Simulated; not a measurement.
# F6KTlCs2, a composed functional: a self-consistent calculation at fixed positions

Program: an electronic-structure code (development build), plane waves with its own PAW datasets. The cell is a known structure type with other elements put in, then strained and with its atoms displaced. It was generated, and needn't be a real material.

## Input

Lengths are in Å, energies in eV and positions fractional. Keys for the starting density, mixing and convergence are left out.

```yaml
crystal:
  lattice:
    - [0.012783, 4.683488, 4.601168]
    - [4.634033, -0.026647, 4.640599]
    - [4.628883, 4.717768, -0.021497]
  atoms:
    - { symbol: F, position: [0.762375, 0.234842, 0.234435] }
    - { symbol: F, position: [0.227089, 0.775034, 0.230325] }
    - { symbol: F, position: [0.228058, 0.769081, 0.763638] }
    - { symbol: F, position: [0.763674, 0.222005, 0.777062] }
    - { symbol: F, position: [0.240872, 0.238105, 0.756588] }
    - { symbol: F, position: [0.771798, 0.775597, 0.226321] }
    - { symbol: K, position: [0.502222, 0.49918, 0.501685] }
    - { symbol: Tl, position: [0.004565, 0.996056, 0.98833] }
    - { symbol: Cs, position: [0.259898, 0.237308, 0.253691] }
    - { symbol: Cs, position: [0.742621, 0.755257, 0.751027] }
kpoints:
  mp_grid: { grid: [4, 4, 4], shift: [0.5, 0.5, 0.0] }
magnetization:
  spin_polarized: false
scf:
  occupations: { method: fermi_dirac }
  lower_state_search: "off"
hamiltonian:
  pseudopotentials: { kind: paw }
  xc:
    exchange: { pbe: { weight: 1.0, kappa: 0.577, mu: 0.171 } }
    correlation: { pbe: { weight: 1.0, beta: 0.056 } }
basis:
  ecutwfc: 420
```

## Result

- Free energy: -28965.0856 eV per cell, -2896.5086 eV per atom (its zero depends on the PAW datasets)
- Energy extrapolated to zero smearing: -28965.0856 eV per cell
- Valence electrons: 82
- k-points at the start of the run: 32
- Spin: not polarised

Electrons near each atom are the smooth valence density's integral over a sphere (radii in Å: F 0.96, K 1.40, Tl 1.40, Cs 1.40). The spheres may overlap, only waves up to 11 Å⁻¹ are summed, and the values aren't ionic charges.

| Atom | Electrons |
|---|---|
| F 1 | 6.65 |
| F 2 | 6.66 |
| F 3 | 6.69 |
| F 4 | 6.67 |
| F 5 | 6.66 |
| F 6 | 6.68 |
| K 7 | 7.94 |
| Tl 8 | 11.37 |
| Cs 9 | 6.67 |
| Cs 10 | 6.67 |

Long-wave Fourier components of the smooth valence density, as its integral over the cell times exp(-iG·r), in electrons:

| h k l | d, Å | Re | Im |
|---|---|---|---|
| 0 1 0 | 5.404 | 8.82 | 0.13 |
| 0 0 1 | 5.396 | 7.23 | 0.81 |
| 1 1 1 | 5.363 | 7.04 | 0.78 |
| 1 0 0 | 5.343 | 6.49 | -0.14 |
| 1 0 1 | 4.714 | 18.7 | 1.08 |
| 1 1 0 | 4.631 | 18.6 | 1.50 |
| 0 1 1 | 4.625 | 18.5 | 0.82 |
| 0 1 -1 | 3.325 | 9.54 | 0.51 |
| 1 1 2 | 3.304 | 9.02 | 0.83 |
| 1 -1 0 | 3.299 | 9.22 | -1.39 |
| 2 1 1 | 3.282 | 8.98 | 0.96 |
| 1 2 1 | 3.279 | 8.95 | 1.74 |
| 1 0 -1 | 3.266 | 8.80 | 0.66 |
| 1 0 2 | 2.843 | -0.45 | 1.10 |

This state isn't known to be the ground state.
